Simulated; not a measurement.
# C, ωPBEh: a self-consistent calculation at fixed positions

Program: an electronic-structure code (development build), plane waves with its own PAW datasets. The system is an isolated atom, molecule or cluster in a periodic box.

## Input

Lengths are in Å, energies in eV and positions fractional. Keys for the starting density, mixing and convergence are left out.

```yaml
crystal:
  lattice:
    - [7.78549, 0.0, 0.0]
    - [0.0, 7.823338, 0.0]
    - [0.0, 0.0, 8.213717]
  atoms:
    - { symbol: C, position: [0.5, 0.5, 0.5], spin: 2.0 }
kpoints:
  mp_grid: { grid: [1, 1, 1], shift: [0, 0, 0] }
magnetization:
  spin_polarized: true
scf:
  occupations: { method: fermi_dirac, width: 0.0128 }
hamiltonian:
  pseudopotentials: { kind: paw }
  xc: wpbeh
basis:
  ecutwfc: 420
```

## Result

- Free energy: -243.4397 eV per cell, -243.4397 eV per atom (its zero depends on the PAW datasets)
- Valence electrons: 4
- Spin: collinear
- Total spin moment of the cell: about 2.0 μB

Electrons near each atom are the smooth valence density's integral over a sphere (radii in Å: C 1.06). The spheres may overlap, only waves up to 11 Å⁻¹ are summed, and the values aren't ionic charges. The spin moments are the program's own, from other spheres that don't overlap.

| Atom | Electrons | Spin moment, μB |
|---|---|---|
| C 1 | 2.90 | 2.00 |

Long-wave Fourier components of the smooth valence density, as its integral over the cell times exp(-iG·r), in electrons:

| h k l | d, Å | Re | Im |
|---|---|---|---|
| 0 0 1 | 8.214 | -3.61 | 0.00 |
| 0 1 0 | 7.823 | -3.62 | 0.00 |
| 1 0 0 | 7.785 | -3.64 | 0.00 |
| 0 1 1 | 5.665 | 3.28 | 0.00 |
| 0 1 -1 | 5.665 | 3.28 | 0.00 |
| 1 0 1 | 5.651 | 3.30 | 0.00 |
| 1 0 -1 | 5.651 | 3.30 | 0.00 |
| 1 1 0 | 5.519 | 3.20 | 0.00 |
| 1 -1 0 | 5.519 | 3.41 | 0.00 |
| 1 1 1 | 4.581 | -2.91 | 0.00 |
| 1 1 -1 | 4.581 | -2.91 | 0.00 |
| 1 -1 1 | 4.581 | -3.10 | 0.00 |
| 1 -1 -1 | 4.581 | -3.10 | 0.00 |
| 0 0 2 | 4.107 | 2.70 | 0.00 |

This state isn't known to be the ground state.
